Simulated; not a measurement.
# S8Bi2, a composed functional: a self-consistent calculation at fixed positions

Program: an electronic-structure code (development build), plane waves with its own PAW datasets. The cell is a known structure type with other elements put in, at an estimated volume. It was generated, and needn't be a real material.

## Input

Lengths are in Å, energies in eV and positions fractional. Keys for the starting density, mixing and convergence are left out.

```yaml
crystal:
  lattice:
    - [-4.100382, 4.100382, 3.661807]
    - [4.100382, -4.100382, 3.661807]
    - [4.100382, 4.100382, -3.661807]
  atoms:
    - { symbol: S, position: [0.352, 0.795, 0.557] }
    - { symbol: S, position: [0.795, 0.738, 0.443] }
    - { symbol: S, position: [0.738, 0.795, 0.943] }
    - { symbol: S, position: [0.795, 0.352, 0.057] }
    - { symbol: S, position: [0.648, 0.205, 0.443] }
    - { symbol: S, position: [0.205, 0.648, 0.943] }
    - { symbol: S, position: [0.262, 0.205, 0.057] }
    - { symbol: S, position: [0.205, 0.262, 0.557] }
    - { symbol: Bi, position: [0.125, 0.875, 0.25] }
    - { symbol: Bi, position: [0.875, 0.125, 0.75] }
kpoints:
  mp_grid: { grid: [2, 2, 2], shift: [0, 0, 0] }
magnetization:
  spin_polarized: false
scf:
  occupations: { method: fermi_dirac }
hamiltonian:
  pseudopotentials: { kind: paw }
  xc: { exchange: pbe, correlation: pbe, exx: { coeff: 0.257 } }
basis:
  ecutwfc: 420
```

## Result

The hybrid ran on the mesh above. Its free energy and density were then corrected to a 4×4×3 mesh, by adding the change that a PBE run showed between the two meshes.

- Free energy: -32004.0338 eV per cell, -3200.4034 eV per atom (its zero depends on the PAW datasets)
- Valence electrons: 78
- k-points at the start of the run: 4
- Spin: not polarised

Electrons near each atom are the smooth valence density's integral over a sphere (radii in Å: S 1.32, Bi 1.40). The spheres may overlap, only waves up to 11 Å⁻¹ are summed, and the values aren't ionic charges.

| Atom | Electrons |
|---|---|
| S 1 | 5.00 |
| S 2 | 5.00 |
| S 3 | 5.00 |
| S 4 | 5.00 |
| S 5 | 5.00 |
| S 6 | 5.00 |
| S 7 | 5.00 |
| S 8 | 5.00 |
| Bi 9 | 12.74 |
| Bi 10 | 12.74 |

Long-wave Fourier components of the smooth valence density, as its integral over the cell times exp(-iG·r), in electrons:

| h k l | d, Å | Re | Im |
|---|---|---|---|
| 0 1 0 | 5.463 | 15.6 | 0.00 |
| 0 1 -1 | 5.463 | -15.6 | 0.00 |
| 1 0 0 | 5.463 | 15.6 | 0.00 |
| 1 0 -1 | 5.463 | 15.6 | 0.00 |
| 1 -1 1 | 4.100 | -23.5 | 0.00 |
| 1 -1 -1 | 4.100 | 23.5 | 0.00 |
| 0 1 1 | 3.279 | 5.74 | 0.00 |
| 0 1 -2 | 3.279 | -5.74 | 0.00 |
| 1 0 1 | 3.279 | -5.74 | 0.00 |
| 1 0 -2 | 3.279 | -5.74 | 0.00 |
| 1 -2 0 | 3.279 | -5.74 | 0.00 |
| 1 -2 1 | 3.279 | -5.74 | 0.00 |
| 2 -1 0 | 3.279 | -5.74 | 0.00 |
| 2 -1 -1 | 3.279 | 5.74 | 0.00 |

This state isn't known to be the ground state.
